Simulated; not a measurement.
# Zn2SrSb2Sc2Ga2Ni4, PBEsol: a self-consistent calculation at fixed positions

Program: an electronic-structure code (development build), plane waves with its own PAW datasets. The cell is a stack of two films. It was generated, and needn't be a real material.

## Input

Lengths are in Å, energies in eV and positions fractional. Keys for the starting density, mixing and convergence are left out.

```yaml
crystal:
  lattice:
    - [4.601009, -0.020293, 0.003234]
    - [2.318077, -3.921405, 0.062635]
    - [0.011372, -0.247759, 15.79421]
  atoms:
    - { symbol: Zn, position: [0.205015, 0.745345, 0.401117] }
    - { symbol: Zn, position: [0.519475, 0.172858, 0.250763] }
    - { symbol: Sr, position: [0.851453, 0.520949, 0.057204] }
    - { symbol: Sb, position: [0.180448, 0.821983, 0.206956] }
    - { symbol: Sb, position: [0.556115, 0.157505, 0.46345] }
    - { symbol: Sc, position: [0.053504, 0.511637, 0.573353] }
    - { symbol: Sc, position: [0.393551, 0.966226, 0.785803] }
    - { symbol: Ga, position: [0.746979, 0.248584, 0.668987] }
    - { symbol: Ga, position: [0.082588, 0.555113, 0.895498] }
    - { symbol: Ni, position: [0.062469, 0.615253, 0.733955] }
    - { symbol: Ni, position: [0.358438, 0.88633, 0.938102] }
    - { symbol: Ni, position: [0.391883, 0.928242, 0.616011] }
    - { symbol: Ni, position: [0.730541, 0.200616, 0.833903] }
kpoints:
  mp_grid: { grid: [5, 5, 2], shift: [0.5, 0.0, 0.5] }
magnetization:
  spin_polarized: false
scf:
  occupations: { method: fermi_dirac }
  lower_state_search: "off"
hamiltonian:
  pseudopotentials: { kind: paw }
  xc: pbesol
basis:
  ecutwfc: 420
```

## Result

- Free energy: -57800.7470 eV per cell, -4446.2113 eV per atom (its zero depends on the PAW datasets)
- Energy extrapolated to zero smearing: -57800.6409 eV per cell
- Valence electrons: 184
- k-points at the start of the run: 25
- Spin: not polarised

Electrons near each atom are the smooth valence density's integral over a sphere (radii in Å: Zn 1.40, Sr 1.40, Sb 1.40, Sc 1.40, Ga 1.40, Ni 1.38). The spheres may overlap, only waves up to 11 Å⁻¹ are summed, and the values aren't ionic charges.

| Atom | Electrons |
|---|---|
| Zn 1 | 11.07 |
| Zn 2 | 11.06 |
| Sr 3 | 8.06 |
| Sb 4 | 13.16 |
| Sb 5 | 13.19 |
| Sc 6 | 9.74 |
| Sc 7 | 9.74 |
| Ga 8 | 11.99 |
| Ga 9 | 12.04 |
| Ni 10 | 17.52 |
| Ni 11 | 17.45 |
| Ni 12 | 17.56 |
| Ni 13 | 17.45 |

Long-wave Fourier components of the smooth valence density, as its integral over the cell times exp(-iG·r), in electrons:

| h k l | d, Å | Re | Im |
|---|---|---|---|
| 0 0 1 | 15.788 | -3.95 | 46.4 |
| 0 0 2 | 7.894 | -18.1 | 8.45 |
| 0 0 3 | 5.263 | -7.64 | 19.4 |
| 1 1 0 | 3.981 | 2.59 | 14.2 |
| 1 0 0 | 3.950 | -7.99 | -23.5 |
| 0 0 4 | 3.947 | -4.86 | 23.5 |
| 0 1 0 | 3.910 | 17.5 | 10.0 |
| 1 1 1 | 3.876 | 8.17 | -28.5 |
| 1 0 -1 | 3.845 | 16.7 | -5.81 |
| 1 1 -1 | 3.845 | -4.68 | -4.44 |
| 0 1 1 | 3.823 | -1.09 | 4.18 |
| 1 0 1 | 3.819 | 1.67 | 10.2 |
| 0 1 -1 | 3.768 | -8.97 | 11.6 |
| 1 1 2 | 3.579 | -32.7 | -8.53 |

This state isn't known to be the ground state.
